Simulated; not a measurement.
# Se4In2Ag2, r2SCAN: a self-consistent calculation at fixed positions

Program: an electronic-structure code (development build), plane waves with its own PAW datasets. The cell is a known structure type with other elements put in, then strained and with its atoms displaced. It was generated, and needn't be a real material.

## Input

Lengths are in Å, energies in eV and positions fractional. Keys for the starting density, mixing and convergence are left out.

```yaml
crystal:
  lattice:
    - [0.009938, 6.053566, 0.080865]
    - [6.4629, 0.009938, -0.006737]
    - [3.243024, 2.952477, -5.710431]
  atoms:
    - { symbol: Se, position: [0.376677, 0.399377, 0.738842] }
    - { symbol: Se, position: [0.586964, 0.139858, 0.273014] }
    - { symbol: Se, position: [0.867445, 0.895794, 0.744168] }
    - { symbol: Se, position: [0.088608, 0.617183, 0.301163] }
    - { symbol: In, position: [0.484752, 0.467096, 0.026471] }
    - { symbol: In, position: [0.269033, 0.768388, 0.487996] }
    - { symbol: Ag, position: [0.986108, 0.985582, 0.982764] }
    - { symbol: Ag, position: [0.775643, 0.301721, 0.477386] }
kpoints:
  mp_grid: { grid: [4, 3, 3], shift: [0.5, 0.0, 0.0] }
magnetization:
  spin_polarized: false
scf:
  occupations: { method: fermi_dirac }
  lower_state_search: "off"
hamiltonian:
  pseudopotentials: { kind: paw }
  xc: r2scan
basis:
  ecutwfc: 500
```

## Result

- Free energy: -48346.6880 eV per cell, -6043.3360 eV per atom (its zero depends on the PAW datasets)
- Energy extrapolated to zero smearing: -48346.6871 eV per cell
- Valence electrons: 128
- k-points at the start of the run: 18
- Spin: not polarised

Electrons near each atom are the smooth valence density's integral over a sphere (radii in Å: Se 1.40, In 1.40, Ag 1.40). The spheres may overlap, only waves up to 11 Å⁻¹ are summed, and the values aren't ionic charges.

| Atom | Electrons |
|---|---|
| Se 1 | 15.09 |
| Se 2 | 15.24 |
| Se 3 | 15.08 |
| Se 4 | 15.25 |
| In 5 | 11.42 |
| In 6 | 11.51 |
| Ag 7 | 18.02 |
| Ag 8 | 18.21 |

Long-wave Fourier components of the smooth valence density, as the integral over the cell of the density times exp(-iG·r), in electrons:

| h k l | d, Å | Re | Im |
|---|---|---|---|
| 0 0 1 | 5.746 | -8.10 | -2.25 |
| 0 1 1 | 5.639 | 8.67 | 8.31 |
| 0 1 0 | 5.628 | 0.42 | -6.97 |
| 1 0 0 | 5.416 | 6.78 | 6.71 |
| 1 0 1 | 5.296 | 3.74 | -0.44 |
| 1 1 1 | 4.425 | 0.42 | 13.8 |
| 1 -1 0 | 4.410 | 0.77 | -6.06 |
| 1 1 0 | 3.537 | 40.5 | 43.7 |
| 1 -1 -1 | 3.535 | 58.7 | -46.5 |
| 1 1 2 | 3.475 | 36.8 | -45.1 |
| 1 -1 1 | 3.463 | 37.8 | 50.6 |
| 0 1 2 | 3.299 | 1.36 | -0.62 |
| 0 1 -1 | 3.292 | 14.2 | -0.66 |
| 1 0 -1 | 3.277 | 2.16 | -5.97 |

This state isn't known to be the ground state.
